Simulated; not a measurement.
# NdAg2In, PBE: a self-consistent calculation at fixed positions

Program: an electronic-structure code (development build), plane waves with its own PAW datasets. The cell matches entry 1509647 of the Crystallography Open Database, at 0.974 times its volume per atom.

## Input

Lengths are in Å, energies in eV and positions fractional. Keys for the starting density, mixing and convergence are left out.

```yaml
crystal:
  lattice:
    - [0.0, 3.491449, 3.491449]
    - [3.491449, 0.0, 3.491449]
    - [3.491449, 3.491449, 0.0]
  atoms:
    - { symbol: Nd, position: [0.5, 0.5, 0.5] }
    - { symbol: Ag, position: [0.25, 0.25, 0.25] }
    - { symbol: Ag, position: [0.75, 0.75, 0.75] }
    - { symbol: In, position: [0.0, 0.0, 0.0] }
kpoints:
  mp_grid: { grid: [5, 5, 5], shift: [0.0, 0.0, 0.0] }
magnetization:
  spin_polarized: false
scf:
  occupations: { method: fermi_dirac }
  lower_state_search: "off"
hamiltonian:
  pseudopotentials: { kind: paw }
  xc: pbe
basis:
  ecutwfc: 420
```

## Result

- Free energy: -28109.5484 eV per cell, -7027.3871 eV per atom (its zero depends on the PAW datasets)
- Energy extrapolated to zero smearing: -28109.2399 eV per cell
- Valence electrons: 65
- k-points at the start of the run: 10
- Spin: not polarised

Electrons near each atom are the smooth valence density's integral over a sphere (radii in Å: Nd 1.40, Ag 1.40, In 1.40). The spheres may overlap, only waves up to 11 Å⁻¹ are summed, and the values aren't ionic charges.

| Atom | Electrons |
|---|---|
| Nd 1 | 11.60 |
| Ag 2 | 18.15 |
| Ag 3 | 18.15 |
| In 4 | 11.50 |

Long-wave Fourier components of the smooth valence density, as its integral over the cell times exp(-iG·r), in electrons:

| h k l | d, Å | Re | Im |
|---|---|---|---|
| 0 0 1 | 4.032 | 0.54 | 0.00 |
| 0 1 0 | 4.032 | 0.54 | 0.00 |
| 1 0 0 | 4.032 | 0.54 | 0.00 |
| 1 1 1 | 4.032 | 0.54 | 0.00 |
| 0 1 1 | 3.491 | -11.6 | 0.00 |
| 1 0 1 | 3.491 | -11.6 | 0.00 |
| 1 1 0 | 3.491 | -11.6 | 0.00 |
| 0 1 -1 | 2.469 | 32.4 | 0.00 |
| 1 0 -1 | 2.469 | 32.4 | 0.00 |
| 1 1 2 | 2.469 | 32.4 | 0.00 |
| 1 2 1 | 2.469 | 32.4 | 0.00 |
| 1 -1 0 | 2.469 | 32.4 | 0.00 |
| 2 1 1 | 2.469 | 32.4 | 0.00 |
| 0 1 2 | 2.105 | 1.48 | 0.00 |

This state isn't known to be the ground state.
